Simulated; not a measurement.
# LuFe2O4, r2SCAN: a self-consistent calculation at fixed positions

Program: an electronic-structure code (development build), plane waves with its own PAW datasets. The cell is a known structure type with other elements put in, at an estimated volume. It was generated, and needn't be a real material.

## Input

Lengths are in Å, energies in eV and positions fractional. Keys for the starting density, mixing and convergence are left out.

```yaml
crystal:
  lattice:
    - [3.485412, 0.0, 0.0]
    - [-1.742706, 3.018458, 0.0]
    - [-1.742706, 1.006149, 8.424842]
  atoms:
    - { symbol: Lu, position: [0.0, 0.0, 0.0] }
    - { symbol: Fe, position: [0.215, 0.785, 0.645] }
    - { symbol: Fe, position: [0.785, 0.215, 0.355] }
    - { symbol: O, position: [0.2925, 0.7075, 0.8775] }
    - { symbol: O, position: [0.7075, 0.2925, 0.1225] }
    - { symbol: O, position: [0.1292, 0.8708, 0.3876] }
    - { symbol: O, position: [0.8708, 0.1292, 0.6124] }
kpoints:
  mp_grid: { grid: [6, 6, 2], shift: [0.5, 0.5, 0.0] }
magnetization:
  spin_polarized: false
scf:
  occupations: { method: fermi_dirac }
  lower_state_search: "off"
hamiltonian:
  pseudopotentials: { kind: paw }
  xc: r2scan
total_charge: -2
basis:
  ecutwfc: 500
```

## Result

- Free energy: -25966.5593 eV per cell, -3709.5085 eV per atom (its zero depends on the PAW datasets)
- Energy extrapolated to zero smearing: -25966.4319 eV per cell
- Valence electrons: 83
- k-points at the start of the run: 24
- Spin: not polarised

Electrons near each atom are the smooth valence density's integral over a sphere (radii in Å: Lu 1.40, Fe 1.40, O 0.95). The spheres may overlap, only waves up to 11 Å⁻¹ are summed, and the values aren't ionic charges.

| Atom | Electrons |
|---|---|
| Lu 1 | 23.25 |
| Fe 2 | 16.13 |
| Fe 3 | 16.13 |
| O 4 | 5.83 |
| O 5 | 5.83 |
| O 6 | 5.73 |
| O 7 | 5.73 |

Long-wave Fourier components of the smooth valence density, as its integral over the cell times exp(-iG·r), in electrons:

| h k l | d, Å | Re | Im |
|---|---|---|---|
| 0 0 1 | 8.425 | 4.25 | 0.00 |
| 0 0 2 | 4.212 | 15.5 | 0.00 |
| 1 0 0 | 2.997 | 26.0 | 0.00 |
| 1 -1 -1 | 2.997 | 26.0 | 0.00 |
| 0 1 0 | 2.997 | 26.0 | 0.00 |
| 1 0 -1 | 2.936 | -11.7 | 0.00 |
| 0 1 1 | 2.936 | -11.7 | 0.00 |
| 1 -1 0 | 2.936 | -11.7 | 0.00 |
| 0 0 3 | 2.808 | 35.7 | 0.00 |
| 1 0 1 | 2.724 | 25.8 | 0.00 |
| 1 -1 -2 | 2.724 | 25.8 | 0.00 |
| 0 1 -1 | 2.724 | 25.8 | 0.00 |
| 1 0 -2 | 2.592 | 21.5 | 0.00 |
| 1 -1 1 | 2.592 | 21.5 | 0.00 |

This state isn't known to be the ground state.
